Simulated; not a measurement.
# Ga2O6La2, a composed functional: a self-consistent calculation at fixed positions

Program: an electronic-structure code (development build), plane waves with its own PAW datasets. The cell is strained, with displaced atoms. It was generated, and needn't be a real material.

## Input

Lengths are in Å, energies in eV and positions fractional. Keys for the starting density, mixing and convergence are left out.

```yaml
crystal:
  lattice:
    - [2.751456, 1.570623, 4.433222]
    - [-2.642625, 1.639581, 4.341217]
    - [0.114135, -3.26288, 4.406047]
  atoms:
    - { symbol: Ga, position: [0.990559, 0.980555, 0.997197] }
    - { symbol: Ga, position: [0.490019, 0.518204, 0.475802] }
    - { symbol: O, position: [0.816349, 0.715849, 0.217765] }
    - { symbol: O, position: [0.262693, 0.777299, 0.695517] }
    - { symbol: O, position: [0.6741, 0.225674, 0.824641] }
    - { symbol: O, position: [0.16088, 0.32292, 0.74445] }
    - { symbol: O, position: [0.757107, 0.211949, 0.276843] }
    - { symbol: O, position: [0.309059, 0.723963, 0.195244] }
    - { symbol: La, position: [0.211289, 0.263515, 0.301198] }
    - { symbol: La, position: [0.723287, 0.762679, 0.783654] }
kpoints:
  mp_grid: { grid: [4, 4, 4], shift: [0.5, 0.0, 0.0] }
magnetization:
  spin_polarized: false
scf:
  occupations: { method: fermi_dirac }
  lower_state_search: "off"
hamiltonian:
  pseudopotentials: { kind: paw }
  xc: { exchange: r2scan, correlation: pbesol }
basis:
  ecutwfc: 500
```

## Result

- Free energy: -23573.4687 eV per cell, -2357.3469 eV per atom (its zero depends on the PAW datasets)
- Energy extrapolated to zero smearing: -23573.4687 eV per cell
- Valence electrons: 84
- k-points at the start of the run: 32
- Spin: not polarised

Electrons near each atom are the smooth valence density's integral over a sphere (radii in Å: Ga 1.40, O 0.95, La 1.40). The spheres may overlap, only waves up to 11 Å⁻¹ are summed, and the values aren't ionic charges.

| Atom | Electrons |
|---|---|
| Ga 1 | 13.57 |
| Ga 2 | 13.31 |
| O 3 | 5.92 |
| O 4 | 5.87 |
| O 5 | 5.77 |
| O 6 | 5.79 |
| O 7 | 5.81 |
| O 8 | 5.87 |
| La 9 | 8.23 |
| La 10 | 8.24 |

Long-wave Fourier components of the smooth valence density, as the integral over the cell of the density times exp(-iG·r), in electrons:

| h k l | d, Å | Re | Im |
|---|---|---|---|
| 0 0 1 | 4.576 | 1.89 | -1.59 |
| 1 0 0 | 4.435 | 0.91 | 0.24 |
| 0 1 0 | 4.435 | -1.44 | 2.92 |
| 1 1 1 | 4.391 | 0.35 | 0.97 |
| 1 0 1 | 3.924 | 17.5 | 5.83 |
| 1 1 0 | 3.901 | 17.8 | 2.13 |
| 0 1 1 | 3.762 | 17.9 | 5.19 |
| 0 1 -1 | 2.811 | 15.7 | -0.24 |
| 1 0 -1 | 2.750 | 13.5 | 4.99 |
| 1 1 2 | 2.737 | 15.2 | 1.02 |
| 2 1 1 | 2.724 | 17.2 | 1.39 |
| 1 -1 0 | 2.695 | 12.8 | 5.58 |
| 1 2 1 | 2.668 | 14.4 | 3.34 |
| 1 0 2 | 2.393 | -8.00 | -3.17 |

This state isn't known to be the ground state.
